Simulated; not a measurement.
# Cs2Gd2S4, PBE: a self-consistent calculation at fixed positions

Program: an electronic-structure code (development build), plane waves with its own PAW datasets. The cell is strained, with displaced atoms. It was generated, and needn't be a real material.

## Input

Lengths are in Å, energies in eV and positions fractional. Keys for the starting density, mixing and convergence are left out.

```yaml
crystal:
  lattice:
    - [6.205977, 3.56318, 0.005835]
    - [-2.08141, 3.585264, -0.010207]
    - [2.084271, 1.173798, 8.089481]
  atoms:
    - { symbol: Cs, position: [0.997299, 0.017317, 0.997931] }
    - { symbol: Cs, position: [0.535862, 0.497081, 0.992292] }
    - { symbol: Gd, position: [0.985582, 0.520421, 0.497678] }
    - { symbol: Gd, position: [0.491879, 0.008088, 0.519676] }
    - { symbol: S, position: [0.284636, 0.496776, 0.695659] }
    - { symbol: S, position: [0.77049, 0.954561, 0.703558] }
    - { symbol: S, position: [0.236544, 0.979277, 0.324121] }
    - { symbol: S, position: [0.73065, 0.515235, 0.321304] }
kpoints:
  mp_grid: { grid: [3, 4, 3], shift: [0.0, 0.0, 0.5] }
magnetization:
  spin_polarized: false
scf:
  occupations: { method: fermi_dirac }
  lower_state_search: "off"
hamiltonian:
  pseudopotentials: { kind: paw }
  xc: pbe
basis:
  ecutwfc: 420
```

## Result

- Free energy: -33613.6594 eV per cell, -4201.7074 eV per atom (its zero depends on the PAW datasets)
- Energy extrapolated to zero smearing: -33612.8181 eV per cell
- Valence electrons: 78
- k-points at the start of the run: 19
- Spin: not polarised

Electrons near each atom are the smooth valence density's integral over a sphere (radii in Å: Cs 1.40, Gd 1.40, S 1.32). The spheres may overlap, only waves up to 11 Å⁻¹ are summed, and the values aren't ionic charges.

| Atom | Electrons |
|---|---|
| Cs 1 | 6.71 |
| Cs 2 | 6.72 |
| Gd 3 | 15.78 |
| Gd 4 | 15.77 |
| S 5 | 5.33 |
| S 6 | 5.36 |
| S 7 | 5.30 |
| S 8 | 5.33 |

Long-wave Fourier components of the smooth valence density, as its integral over the cell times exp(-iG·r), in electrons:

| h k l | d, Å | Re | Im |
|---|---|---|---|
| 0 0 1 | 8.088 | -25.9 | 2.81 |
| 1 0 0 | 6.861 | -0.54 | 2.37 |
| 1 0 1 | 6.168 | 0.26 | -1.28 |
| 1 0 -1 | 4.623 | 0.36 | 3.32 |
| 0 1 0 | 4.146 | -0.13 | 2.40 |
| 0 0 2 | 4.044 | 23.4 | -0.60 |
| 1 0 2 | 4.019 | 0.35 | 4.65 |
| 0 1 -1 | 3.696 | 0.23 | -3.66 |
| 0 1 1 | 3.682 | 0.08 | -0.64 |
| 1 -1 0 | 3.553 | -12.7 | -4.58 |
| 1 1 0 | 3.543 | -14.8 | -0.75 |
| 2 0 1 | 3.541 | -14.3 | -3.68 |
| 1 -1 1 | 3.451 | 17.8 | 4.73 |
| 2 0 0 | 3.430 | 17.6 | 2.67 |

This state isn't known to be the ground state.
